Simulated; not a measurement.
# NaCrSe2, PBE: a self-consistent calculation at fixed positions

Program: an electronic-structure code (development build), plane waves with its own PAW datasets. The cell matches entry 9012110 of the Crystallography Open Database, at 1.043 times its volume per atom.

## Input

Lengths are in Å, energies in eV and positions fractional. Keys for the starting density, mixing and convergence are left out.

```yaml
crystal:
  lattice:
    - [1.892792, 3.278406, 0.0]
    - [-1.892792, 3.278406, 0.0]
    - [0.0, -2.185604, 6.841976]
  atoms:
    - { symbol: Na, position: [0.5, 0.5, 0.5] }
    - { symbol: Cr, position: [0.0, 0.0, 0.0] }
    - { symbol: Se, position: [0.2655, 0.2655, 0.7965] }
    - { symbol: Se, position: [0.7345, 0.7345, 0.2035] }
kpoints:
  mp_grid: { grid: [6, 6, 3], shift: [0.0, 0.0, 0.5] }
magnetization:
  spin_polarized: false
scf:
  occupations: { method: fermi_dirac }
  lower_state_search: "off"
hamiltonian:
  pseudopotentials: { kind: paw }
  xc: pbe
basis:
  ecutwfc: 420
```

## Result

- Free energy: -15804.1305 eV per cell, -3951.0326 eV per atom (its zero depends on the PAW datasets)
- Energy extrapolated to zero smearing: -15804.0101 eV per cell
- Valence electrons: 55
- k-points at the start of the run: 34
- Spin: not polarised

Electrons near each atom are the smooth valence density's integral over a sphere (radii in Å: Na 1.40, Cr 1.40, Se 1.40). The spheres may overlap, only waves up to 11 Å⁻¹ are summed, and the values aren't ionic charges.

| Atom | Electrons |
|---|---|
| Na 1 | 8.28 |
| Cr 2 | 13.19 |
| Se 3 | 15.07 |
| Se 4 | 15.07 |

Long-wave Fourier components of the smooth valence density, as its integral over the cell times exp(-iG·r), in electrons:

| h k l | d, Å | Re | Im |
|---|---|---|---|
| 0 0 1 | 6.842 | 13.0 | 0.00 |
| 0 0 2 | 3.421 | -2.68 | 0.00 |
| 0 1 0 | 3.237 | 0.75 | 0.00 |
| 1 0 0 | 3.237 | 0.75 | 0.00 |
| 1 1 -1 | 3.237 | 0.75 | 0.00 |
| 0 1 -1 | 3.123 | -5.62 | 0.00 |
| 1 0 -1 | 3.123 | -5.62 | 0.00 |
| 1 1 0 | 3.123 | -5.62 | 0.00 |
| 0 1 1 | 2.763 | 34.2 | 0.00 |
| 1 0 1 | 2.763 | 34.2 | 0.00 |
| 1 1 -2 | 2.763 | 34.2 | 0.00 |
| 0 1 -2 | 2.562 | -6.95 | 0.00 |
| 1 0 -2 | 2.562 | -6.95 | 0.00 |
| 1 1 1 | 2.562 | -6.95 | 0.00 |

This state isn't known to be the ground state.
